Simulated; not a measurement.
# S2Rb4, PBE: a self-consistent calculation at fixed positions

Program: an electronic-structure code (development build), plane waves with its own PAW datasets. The cell is disordered. It was generated, and needn't be a real material.

## Input

Lengths are in Å, energies in eV and positions fractional. Keys for the starting density, mixing and convergence are left out.

```yaml
crystal:
  lattice:
    - [7.056484, 0.594702, -1.200111]
    - [0.135572, 6.763455, -0.587536]
    - [0.421621, 0.923779, 6.54199]
  atoms:
    - { symbol: S, position: [0.210591, 0.181804, 0.983845] }
    - { symbol: S, position: [0.456759, 0.764602, 0.06271] }
    - { symbol: Rb, position: [0.992493, 0.768232, 0.875788] }
    - { symbol: Rb, position: [0.455036, 0.857532, 0.55631] }
    - { symbol: Rb, position: [0.009857, 0.385149, 0.398897] }
    - { symbol: Rb, position: [0.652008, 0.311948, 0.880206] }
kpoints:
  mp_grid: { grid: [3, 3, 3], shift: [0.0, 0.0, 0.0] }
magnetization:
  spin_polarized: false
scf:
  occupations: { method: fermi_dirac }
  lower_state_search: "off"
hamiltonian:
  pseudopotentials: { kind: paw }
  xc: pbe
basis:
  ecutwfc: 420
```

## Result

- Free energy: -14876.0818 eV per cell, -2479.3470 eV per atom (its zero depends on the PAW datasets)
- Energy extrapolated to zero smearing: -14876.0339 eV per cell
- Valence electrons: 48
- k-points at the start of the run: 14
- Spin: not polarised

Electrons near each atom are the smooth valence density's integral over a sphere (radii in Å: S 1.32, Rb 1.40). The spheres may overlap, only waves up to 11 Å⁻¹ are summed, and the values aren't ionic charges.

| Atom | Electrons |
|---|---|
| S 1 | 5.04 |
| S 2 | 5.06 |
| Rb 3 | 7.44 |
| Rb 4 | 7.44 |
| Rb 5 | 7.43 |
| Rb 6 | 7.44 |

Long-wave Fourier components of the smooth valence density, as its integral over the cell times exp(-iG·r), in electrons:

| h k l | d, Å | Re | Im |
|---|---|---|---|
| 1 0 0 | 7.099 | -0.60 | -2.98 |
| 0 1 0 | 6.729 | -0.18 | 1.85 |
| 0 0 1 | 6.579 | 8.44 | 6.76 |
| 1 1 0 | 5.212 | -3.86 | -10.1 |
| 1 0 -1 | 5.080 | 2.87 | 2.29 |
| 0 1 1 | 4.868 | -1.21 | 2.09 |
| 1 -1 0 | 4.611 | -8.64 | 0.26 |
| 1 0 1 | 4.605 | -3.71 | -1.54 |
| 0 1 -1 | 4.556 | 3.29 | -3.97 |
| 1 1 -1 | 4.128 | 13.9 | 1.21 |
| 1 1 1 | 4.044 | 1.21 | 11.8 |
| 1 -1 -1 | 3.985 | -1.21 | -10.8 |
| 1 -1 1 | 3.596 | 16.6 | -9.65 |
| 2 0 0 | 3.550 | 12.6 | -2.10 |

This state isn't known to be the ground state.
